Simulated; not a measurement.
# Sr3Sb4Li4, a composed functional: a self-consistent calculation at fixed positions

Program: an electronic-structure code (development build), plane waves with its own PAW datasets. The cell is strained, with displaced atoms. It was generated, and needn't be a real material.

## Input

Lengths are in Å, energies in eV and positions fractional. Keys for the starting density, mixing and convergence are left out.

```yaml
crystal:
  lattice:
    - [0.053337, 4.800691, 0.027973]
    - [0.1075, 0.042991, 7.255062]
    - [7.660394, 2.465413, -3.500025]
  atoms:
    - { symbol: Sr, position: [0.526806, 0.952208, 0.954973] }
    - { symbol: Sb, position: [0.050894, 0.317601, 0.978513] }
    - { symbol: Sb, position: [0.943681, 0.704086, 0.017402] }
    - { symbol: Sb, position: [0.307846, 0.248875, 0.415324] }
    - { symbol: Sb, position: [0.782901, 0.780072, 0.56293] }
    - { symbol: Sr, position: [0.363457, 0.605807, 0.262073] }
    - { symbol: Sr, position: [0.615707, 0.345958, 0.738425] }
    - { symbol: Li, position: [0.810083, 0.388975, 0.357027] }
    - { symbol: Li, position: [0.213671, 0.974462, 0.621598] }
    - { symbol: Li, position: [0.817306, 0.995559, 0.369725] }
    - { symbol: Li, position: [0.228629, 0.631088, 0.646919] }
kpoints:
  mp_grid: { grid: [4, 3, 3], shift: [0.5, 0.5, 0.5] }
magnetization:
  spin_polarized: false
scf:
  occupations: { method: fermi_dirac }
  lower_state_search: "off"
hamiltonian:
  pseudopotentials: { kind: paw }
  xc: { exchange: slater, correlation: pbe }
basis:
  ecutwfc: 420
```

## Result

- Free energy: -36120.7775 eV per cell, -3283.7070 eV per atom (its zero depends on the PAW datasets)
- Energy extrapolated to zero smearing: -36120.7596 eV per cell
- Valence electrons: 102
- k-points at the start of the run: 18
- Spin: not polarised

Electrons near each atom are the smooth valence density's integral over a sphere (radii in Å: Sr 1.40, Sb 1.40, Li 1.40). The spheres may overlap, only waves up to 11 Å⁻¹ are summed, and the values aren't ionic charges.

| Atom | Electrons |
|---|---|
| Sr 1 | 8.09 |
| Sb 2 | 13.23 |
| Sb 3 | 13.23 |
| Sb 4 | 13.18 |
| Sb 5 | 13.29 |
| Sr 6 | 8.10 |
| Sr 7 | 8.08 |
| Li 8 | 2.86 |
| Li 9 | 2.78 |
| Li 10 | 2.73 |
| Li 11 | 2.82 |

Long-wave Fourier components of the smooth valence density, as its integral over the cell times exp(-iG·r), in electrons:

| h k l | d, Å | Re | Im |
|---|---|---|---|
| 0 0 1 | 7.684 | 2.53 | 0.98 |
| 0 1 0 | 6.634 | -8.52 | 1.80 |
| 0 1 -1 | 6.486 | -3.74 | -2.53 |
| 1 0 1 | 4.610 | 3.35 | 0.75 |
| 1 0 0 | 4.553 | 6.73 | 1.13 |
| 0 1 1 | 4.243 | -5.79 | 5.24 |
| 0 1 -2 | 4.127 | -15.2 | 4.82 |
| 1 1 0 | 4.023 | -24.8 | 10.3 |
| 1 -1 1 | 3.982 | -15.1 | 2.02 |
| 0 0 2 | 3.842 | 25.4 | 5.48 |
| 0 2 -1 | 3.626 | 15.7 | 2.31 |
| 1 1 1 | 3.616 | -2.29 | -6.83 |
| 1 0 2 | 3.542 | 30.8 | -2.20 |
| 1 -1 2 | 3.538 | 1.96 | -1.59 |

This state isn't known to be the ground state.
